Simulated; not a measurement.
# Te4Cr2O10, r2SCAN: a self-consistent calculation at fixed positions

Program: an electronic-structure code (development build), plane waves with its own PAW datasets. The cell is disordered. It was generated, and needn't be a real material.

## Input

Lengths are in Å, energies in eV and positions fractional. Keys for the starting density, mixing and convergence are left out.

```yaml
crystal:
  lattice:
    - [6.542861, -0.270165, 1.138381]
    - [0.888023, 6.296213, -0.356728]
    - [-1.241422, -1.351359, 6.790309]
  atoms:
    - { symbol: Te, position: [0.290857, 0.978628, 0.822231] }
    - { symbol: Te, position: [0.609874, 0.58616, 0.526254] }
    - { symbol: Te, position: [0.306793, 0.821631, 0.277628] }
    - { symbol: Te, position: [0.829731, 0.892252, 0.889772] }
    - { symbol: Cr, position: [0.634276, 0.093838, 0.553362] }
    - { symbol: Cr, position: [0.168858, 0.494978, 0.875649] }
    - { symbol: O, position: [0.932994, 0.554255, 0.289119] }
    - { symbol: O, position: [0.00725, 0.891752, 0.547902] }
    - { symbol: O, position: [0.259203, 0.260313, 0.503462] }
    - { symbol: O, position: [0.693358, 0.712744, 0.161692] }
    - { symbol: O, position: [0.529037, 0.306187, 0.938386] }
    - { symbol: O, position: [0.48582, 0.126836, 0.159174] }
    - { symbol: O, position: [0.914424, 0.939047, 0.267351] }
    - { symbol: O, position: [0.844778, 0.325839, 0.977781] }
    - { symbol: O, position: [0.112693, 0.160864, 0.176755] }
    - { symbol: O, position: [0.205162, 0.604659, 0.535856] }
kpoints:
  mp_grid: { grid: [3, 3, 3], shift: [0.5, 0.5, 0.5] }
magnetization:
  spin_polarized: false
scf:
  occupations: { method: fermi_dirac, width: 0.0957 }
  lower_state_search: "off"
hamiltonian:
  pseudopotentials: { kind: paw }
  xc: r2scan
basis:
  ecutwfc: 500
```

## Result

- Free energy: -40380.3200 eV per cell, -2523.7700 eV per atom (its zero depends on the PAW datasets)
- Energy extrapolated to zero smearing: -40379.9905 eV per cell
- Valence electrons: 152
- k-points at the start of the run: 14
- Spin: not polarised

Electrons near each atom are the smooth valence density's integral over a sphere (radii in Å: Te 1.40, Cr 1.40, O 0.95). The spheres may overlap, only waves up to 11 Å⁻¹ are summed, and the values aren't ionic charges.

| Atom | Electrons |
|---|---|
| Te 1 | 13.68 |
| Te 2 | 13.75 |
| Te 3 | 13.57 |
| Te 4 | 13.64 |
| Cr 5 | 12.44 |
| Cr 6 | 12.41 |
| O 7 | 5.16 |
| O 8 | 5.31 |
| O 9 | 5.24 |
| O 10 | 5.24 |
| O 11 | 5.25 |
| O 12 | 5.25 |
| O 13 | 5.24 |
| O 14 | 5.21 |
| O 15 | 5.21 |
| O 16 | 5.27 |

Long-wave Fourier components of the smooth valence density, as its integral over the cell times exp(-iG·r), in electrons:

| h k l | d, Å | Re | Im |
|---|---|---|---|
| 0 0 1 | 6.773 | -1.45 | 3.14 |
| 1 0 0 | 6.619 | -3.45 | -6.24 |
| 0 1 0 | 6.109 | 16.7 | 13.9 |
| 0 1 -1 | 5.303 | -2.47 | -8.28 |
| 1 0 1 | 4.792 | 14.0 | -3.37 |
| 1 1 0 | 4.707 | -3.69 | 8.08 |
| 1 0 -1 | 4.679 | 11.3 | -0.56 |
| 1 -1 0 | 4.299 | -0.59 | -6.10 |
| 1 1 -1 | 4.265 | 7.69 | 3.80 |
| 0 1 1 | 4.028 | 11.0 | -8.01 |
| 1 -1 1 | 4.023 | -5.75 | 2.17 |
| 1 1 1 | 3.560 | -24.2 | -0.52 |
| 0 0 2 | 3.387 | 8.57 | 12.6 |
| 0 1 -2 | 3.373 | -9.19 | -13.1 |

This state isn't known to be the ground state.
